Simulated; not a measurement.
# LaCoO2, PBE0: a self-consistent calculation at fixed positions

Program: an electronic-structure code (development build), plane waves with its own PAW datasets. The cell is a known structure type with other elements put in, then strained and with its atoms displaced. It was generated, and needn't be a real material.

## Input

Lengths are in Å, energies in eV and positions fractional. Keys for the starting density, mixing and convergence are left out.

```yaml
crystal:
  lattice:
    - [1.702442, 2.818521, 0.009652]
    - [-1.552368, 2.731876, -0.029883]
    - [0.015757, -1.869568, 5.254362]
  atoms:
    - { symbol: La, position: [0.975649, 0.011355, 0.995523], spin: 0.0 }
    - { symbol: Co, position: [0.49004, 0.510448, 0.487877], spin: 3.0 }
    - { symbol: O, position: [0.23134, 0.235458, 0.736419], spin: 0.0 }
    - { symbol: O, position: [0.75643, 0.814002, 0.299412], spin: 0.0 }
kpoints:
  mp_grid: { grid: [6, 7, 4], shift: [0, 0, 0] }
magnetization:
  spin_polarized: true
scf:
  occupations: { method: gaussian, width: 0.1746 }
hamiltonian:
  pseudopotentials: { kind: paw }
  xc: pbe0
basis:
  ecutwfc: 420
```

## Result

- Free energy: -12514.7236 eV per cell, -3128.6809 eV per atom (its zero depends on the PAW datasets)
- Energy extrapolated to zero smearing: -12514.7236 eV per cell
- Valence electrons: 40
- k-points at the start of the run: 86
- Spin: collinear
- Total spin moment of the cell: about 2.0 μB

Electrons near each atom are the smooth valence density's integral over a sphere (radii in Å: La 1.40, Co 1.39, O 0.95). The spheres may overlap, only waves up to 11 Å⁻¹ are summed, and the values aren't ionic charges. The spin moments are the program's own, from other spheres that don't overlap.

| Atom | Electrons | Spin moment, μB |
|---|---|---|
| La 1 | 8.58 | -0.04 |
| Co 2 | 16.59 | 2.01 |
| O 3 | 5.79 | 0.04 |
| O 4 | 5.78 | 0.06 |

Long-wave Fourier components of the smooth valence density, as its integral over the cell times exp(-iG·r), in electrons:

| h k l | d, Å | Re | Im |
|---|---|---|---|
| 0 0 1 | 5.246 | -9.72 | -0.73 |
| 1 0 0 | 2.834 | -7.93 | -0.19 |
| 1 1 -1 | 2.734 | -9.67 | 1.16 |
| 0 1 0 | 2.688 | -6.60 | 0.22 |
| 1 0 -1 | 2.683 | 6.92 | -1.03 |
| 0 0 2 | 2.623 | 7.25 | 3.66 |
| 0 1 -1 | 2.609 | 6.49 | -1.64 |
| 1 1 0 | 2.608 | 7.06 | 1.15 |
| 1 0 1 | 2.340 | 20.3 | 1.43 |
| 1 1 -2 | 2.275 | 19.9 | -0.84 |
| 0 1 1 | 2.223 | 18.7 | -1.63 |
| 1 0 -2 | 2.103 | -6.47 | 1.61 |
| 0 1 -2 | 2.093 | -7.27 | 2.05 |
| 1 1 1 | 2.072 | -5.29 | -1.29 |

This state isn't known to be the ground state. A hybrid can settle in a wrong state on a partly filled d or f shell, so these values are doubtful.
